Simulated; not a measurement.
# C2H2, a composed functional: a self-consistent calculation at fixed positions

Program: an electronic-structure code (development build), plane waves with its own PAW datasets. The system is an isolated atom, molecule or cluster in a periodic box.

## Input

Lengths are in Å, energies in eV and positions fractional. Keys for the starting density, mixing and convergence are left out.

```yaml
crystal:
  lattice:
    - [11.316443, 0.0, 0.0]
    - [0.0, 11.958831, 0.0]
    - [0.0, 0.0, 10.125366]
  atoms:
    - { symbol: C, position: [0.52961633, 0.463712459, 0.511535814] }
    - { symbol: C, position: [0.470911055, 0.537244987, 0.47808292] }
    - { symbol: H, position: [0.588529863, 0.389367374, 0.540127406] }
    - { symbol: H, position: [0.411470137, 0.610632626, 0.459872594] }
kpoints:
  mp_grid: { grid: [1, 1, 1], shift: [0, 0, 0] }
magnetization:
  spin_polarized: false
scf:
  occupations: { method: fermi_dirac }
hamiltonian:
  pseudopotentials: { kind: paw }
  xc: { preset: r2scan0, exx: 0.084 }
basis:
  ecutwfc: 500
```

## Result

- Free energy: -532.3830 eV per cell, -133.0957 eV per atom (its zero depends on the PAW datasets)
- Valence electrons: 10
- k-points at the start of the run: 1
- Spin: not polarised

Electrons near each atom are the smooth valence density's integral over a sphere (radii in Å: C 1.06, H 0.66). The spheres may overlap, only waves up to 11 Å⁻¹ are summed, and the values aren't ionic charges.

| Atom | Electrons |
|---|---|
| C 1 | 4.57 |
| C 2 | 4.60 |
| H 3 | 0.76 |
| H 4 | 0.79 |

Long-wave Fourier components of the smooth valence density, as its integral over the cell times exp(-iG·r), in electrons:

| h k l | d, Å | Re | Im |
|---|---|---|---|
| 0 1 0 | 11.959 | -9.08 | 0.02 |
| 1 0 0 | 11.316 | -9.23 | 0.01 |
| 0 0 1 | 10.125 | -9.39 | -0.26 |
| 1 1 0 | 8.220 | 9.21 | -0.04 |
| 1 -1 0 | 8.220 | 7.61 | 0.01 |
| 0 1 1 | 7.728 | 8.94 | 0.22 |
| 0 1 -1 | 7.728 | 8.13 | -0.26 |
| 1 0 1 | 7.546 | 8.35 | 0.23 |
| 1 0 -1 | 7.546 | 9.01 | -0.26 |
| 1 1 1 | 6.382 | -8.74 | -0.20 |
| 1 1 -1 | 6.382 | -8.58 | 0.27 |
| 1 -1 1 | 6.382 | -6.53 | -0.22 |
| 1 -1 -1 | 6.382 | -7.79 | 0.21 |
| 0 2 0 | 5.979 | 6.75 | -0.04 |

This state isn't known to be the ground state.
